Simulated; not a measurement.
# Sc4Ge4Au4, r2SCAN: a self-consistent calculation at fixed positions

Program: an electronic-structure code (development build), plane waves with its own PAW datasets. The cell is strained, with displaced atoms. It was generated, and needn't be a real material.

## Input

Lengths are in Å, energies in eV and positions fractional. Keys for the starting density, mixing and convergence are left out.

```yaml
crystal:
  lattice:
    - [6.548135, 3.664264, -0.059313]
    - [-2.205965, 3.704539, -0.032051]
    - [2.149425, 3.613088, 6.839899]
  atoms:
    - { symbol: Sc, position: [0.501597, 0.494669, 0.003336] }
    - { symbol: Sc, position: [0.979796, 0.973141, 0.007699] }
    - { symbol: Sc, position: [0.237112, 0.264436, 0.499981] }
    - { symbol: Sc, position: [0.727373, 0.756769, 0.512638] }
    - { symbol: Ge, position: [0.002163, 0.349908, 0.30163] }
    - { symbol: Ge, position: [0.50756, 0.835472, 0.305073] }
    - { symbol: Ge, position: [0.4344, 0.119031, 0.800652] }
    - { symbol: Ge, position: [0.938842, 0.590214, 0.801487] }
    - { symbol: Au, position: [0.290266, 0.643446, 0.719396] }
    - { symbol: Au, position: [0.816967, 0.137365, 0.710329] }
    - { symbol: Au, position: [0.24004, 0.893264, 0.202769] }
    - { symbol: Au, position: [0.716868, 0.423224, 0.201971] }
kpoints:
  mp_grid: { grid: [3, 4, 3], shift: [0.5, 0.0, 0.5] }
magnetization:
  spin_polarized: false
scf:
  occupations: { method: fermi_dirac, width: 0.0395 }
  lower_state_search: "off"
hamiltonian:
  pseudopotentials: { kind: paw }
  xc: r2scan
basis:
  ecutwfc: 500
```

## Result

- Free energy: -78436.9183 eV per cell, -6536.4099 eV per atom (its zero depends on the PAW datasets)
- Energy extrapolated to zero smearing: -78436.9130 eV per cell
- Valence electrons: 176
- k-points at the start of the run: 19
- Spin: not polarised

Electrons near each atom are the smooth valence density's integral over a sphere (radii in Å: Sc 1.40, Ge 1.40, Au 1.40). The spheres may overlap, only waves up to 11 Å⁻¹ are summed, and the values aren't ionic charges.

| Atom | Electrons |
|---|---|
| Sc 1 | 9.51 |
| Sc 2 | 9.52 |
| Sc 3 | 9.48 |
| Sc 4 | 9.44 |
| Ge 5 | 13.11 |
| Ge 6 | 13.29 |
| Ge 7 | 13.15 |
| Ge 8 | 13.34 |
| Au 9 | 18.13 |
| Au 10 | 18.12 |
| Au 11 | 18.08 |
| Au 12 | 18.17 |

Long-wave Fourier components of the smooth valence density, as the integral over the cell of the density times exp(-iG·r), in electrons:

| h k l | d, Å | Re | Im |
|---|---|---|---|
| 0 0 1 | 6.884 | 2.29 | 0.89 |
| 1 0 0 | 6.631 | -0.27 | 0.05 |
| 1 0 1 | 6.542 | 0.01 | 5.00 |
| 0 1 0 | 4.131 | -3.65 | 2.70 |
| 0 1 1 | 4.095 | 2.03 | 2.61 |
| 1 0 -1 | 3.943 | -1.37 | -3.46 |
| 1 0 2 | 3.887 | 1.17 | 1.82 |
| 1 -1 0 | 3.781 | -18.5 | 0.54 |
| 2 0 1 | 3.750 | -15.8 | 1.62 |
| 1 1 1 | 3.694 | -24.7 | 1.26 |
| 0 0 2 | 3.442 | -50.3 | -2.46 |
| 1 -1 1 | 3.321 | -9.45 | -27.9 |
| 2 0 0 | 3.316 | -8.97 | 20.9 |
| 1 -1 -1 | 3.307 | 9.86 | -24.0 |

This state isn't known to be the ground state.
